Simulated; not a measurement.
# Ca2H2I2Cr, a composed functional: a self-consistent calculation at fixed positions

Program: an electronic-structure code (development build), plane waves with its own PAW datasets. The cell is a crystal's, with a point defect. It was generated, and needn't be a real material.

## Input

Lengths are in Å, energies in eV and positions fractional. Keys for the starting density, mixing and convergence are left out.

```yaml
crystal:
  lattice:
    - [4.009821, -0.112279, -0.026078]
    - [-0.112279, 4.113368, -0.00278]
    - [-0.057275, -0.006105, 9.118621]
  atoms:
    - { symbol: Ca, position: [0.014522, 0.440577, 0.160291] }
    - { symbol: Ca, position: [0.488736, 0.981328, 0.82429] }
    - { symbol: H, position: [0.957753, 0.974313, 0.983992] }
    - { symbol: H, position: [0.570762, 0.476191, 0.039282] }
    - { symbol: I, position: [0.936397, 0.445296, 0.689195] }
    - { symbol: I, position: [0.451845, 0.027351, 0.300855] }
    - { symbol: Cr, position: [0.687355, 0.444431, 0.441804] }
kpoints:
  mp_grid: { grid: [5, 5, 2], shift: [0.0, 0.5, 0.0] }
magnetization:
  spin_polarized: false
scf:
  occupations: { method: fermi_dirac }
  lower_state_search: "off"
hamiltonian:
  pseudopotentials: { kind: paw }
  xc:
    exchange: { pbe: { weight: 1.0, kappa: 1.195, mu: 0.1162 } }
    correlation: lda
basis:
  ecutwfc: 420
```

## Result

- Free energy: -21976.4031 eV per cell, -3139.4862 eV per atom (its zero depends on the PAW datasets)
- Energy extrapolated to zero smearing: -21976.2855 eV per cell
- Valence electrons: 70
- k-points at the start of the run: 26
- Spin: not polarised

Electrons near each atom are the smooth valence density's integral over a sphere (radii in Å: Ca 1.40, H 0.66, I 1.40, Cr 1.40). The spheres may overlap, only waves up to 11 Å⁻¹ are summed, and the values aren't ionic charges.

| Atom | Electrons |
|---|---|
| Ca 1 | 8.57 |
| Ca 2 | 8.43 |
| H 3 | 0.63 |
| H 4 | 0.65 |
| I 5 | 15.31 |
| I 6 | 15.36 |
| Cr 7 | 13.53 |

Long-wave Fourier components of the smooth valence density, as its integral over the cell times exp(-iG·r), in electrons:

| h k l | d, Å | Re | Im |
|---|---|---|---|
| 0 0 1 | 9.118 | -12.4 | -4.88 |
| 0 0 2 | 4.559 | -17.3 | 5.52 |
| 0 1 0 | 4.109 | -9.63 | -12.1 |
| 1 0 0 | 4.005 | -4.52 | 10.9 |
| 0 1 -1 | 3.748 | 11.9 | 11.2 |
| 0 1 1 | 3.743 | 7.25 | -1.90 |
| 1 0 -1 | 3.684 | 8.06 | -20.9 |
| 1 0 1 | 3.650 | -0.21 | 1.58 |
| 0 1 -2 | 3.055 | -7.09 | -14.6 |
| 0 1 2 | 3.049 | -10.3 | 18.6 |
| 0 0 3 | 3.039 | 3.58 | -8.77 |
| 1 0 -2 | 3.028 | 0.66 | 30.8 |
| 1 0 2 | 2.990 | -2.08 | -16.6 |
| 1 -1 0 | 2.951 | -27.5 | -12.2 |

This state isn't known to be the ground state.
